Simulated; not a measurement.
# Sb3Li, a composed functional: a self-consistent calculation at fixed positions

Program: an electronic-structure code (development build), plane waves with its own PAW datasets. The cell is a known structure type with other elements put in, then strained and with its atoms displaced. It was generated, and needn't be a real material.

## Input

Lengths are in Å, energies in eV and positions fractional. Keys for the starting density, mixing and convergence are left out.

```yaml
crystal:
  lattice:
    - [-0.007216, 3.630324, 3.510858]
    - [3.466318, -0.007889, 3.511531]
    - [3.450182, 3.614862, 0.008247]
  atoms:
    - { symbol: Sb, position: [0.00577, 0.002717, 0.004135] }
    - { symbol: Li, position: [0.500575, 0.522203, 0.49539] }
    - { symbol: Sb, position: [0.242547, 0.24547, 0.243723] }
    - { symbol: Sb, position: [0.761746, 0.752785, 0.734166] }
kpoints:
  mp_grid: { grid: [5, 5, 5], shift: [0.5, 0.0, 0.5] }
magnetization:
  spin_polarized: false
scf:
  occupations: { method: fermi_dirac, width: 0.0404 }
  lower_state_search: "off"
hamiltonian:
  pseudopotentials: { kind: paw }
  xc:
    exchange: { pbe: { weight: 1.0, kappa: 0.487, mu: 0.139 } }
    correlation: pbe
basis:
  ecutwfc: 420
```

## Result

- Free energy: -19427.0490 eV per cell, -4856.7623 eV per atom (its zero depends on the PAW datasets)
- Energy extrapolated to zero smearing: -19427.0428 eV per cell
- Valence electrons: 48
- k-points at the start of the run: 63
- Spin: not polarised

Electrons near each atom are the smooth valence density's integral over a sphere (radii in Å: Sb 1.40, Li 1.40). The spheres may overlap, only waves up to 11 Å⁻¹ are summed, and the values aren't ionic charges.

| Atom | Electrons |
|---|---|
| Sb 1 | 13.09 |
| Li 2 | 2.65 |
| Sb 3 | 13.09 |
| Sb 4 | 13.08 |

Long-wave Fourier components of the smooth valence density, as its integral over the cell times exp(-iG·r), in electrons:

| h k l | d, Å | Re | Im |
|---|---|---|---|
| 0 1 0 | 4.085 | 9.29 | 0.12 |
| 1 0 0 | 4.084 | 10.1 | -0.40 |
| 1 1 1 | 4.073 | 7.56 | -0.67 |
| 0 0 1 | 4.061 | 8.08 | -0.38 |
| 1 0 1 | 3.627 | -8.16 | -1.72 |
| 1 1 0 | 3.507 | -7.98 | -0.66 |
| 0 1 1 | 3.462 | -7.91 | -2.14 |
| 2 1 1 | 2.524 | 24.1 | -0.35 |
| 0 1 -1 | 2.518 | 24.1 | -1.17 |
| 1 -1 0 | 2.512 | 24.1 | -0.20 |
| 1 1 2 | 2.496 | 23.8 | 1.02 |
| 1 2 1 | 2.467 | 23.6 | -0.14 |
| 1 0 -1 | 2.461 | 23.6 | -1.34 |
| 2 0 1 | 2.175 | 3.71 | -0.72 |

This state isn't known to be the ground state.
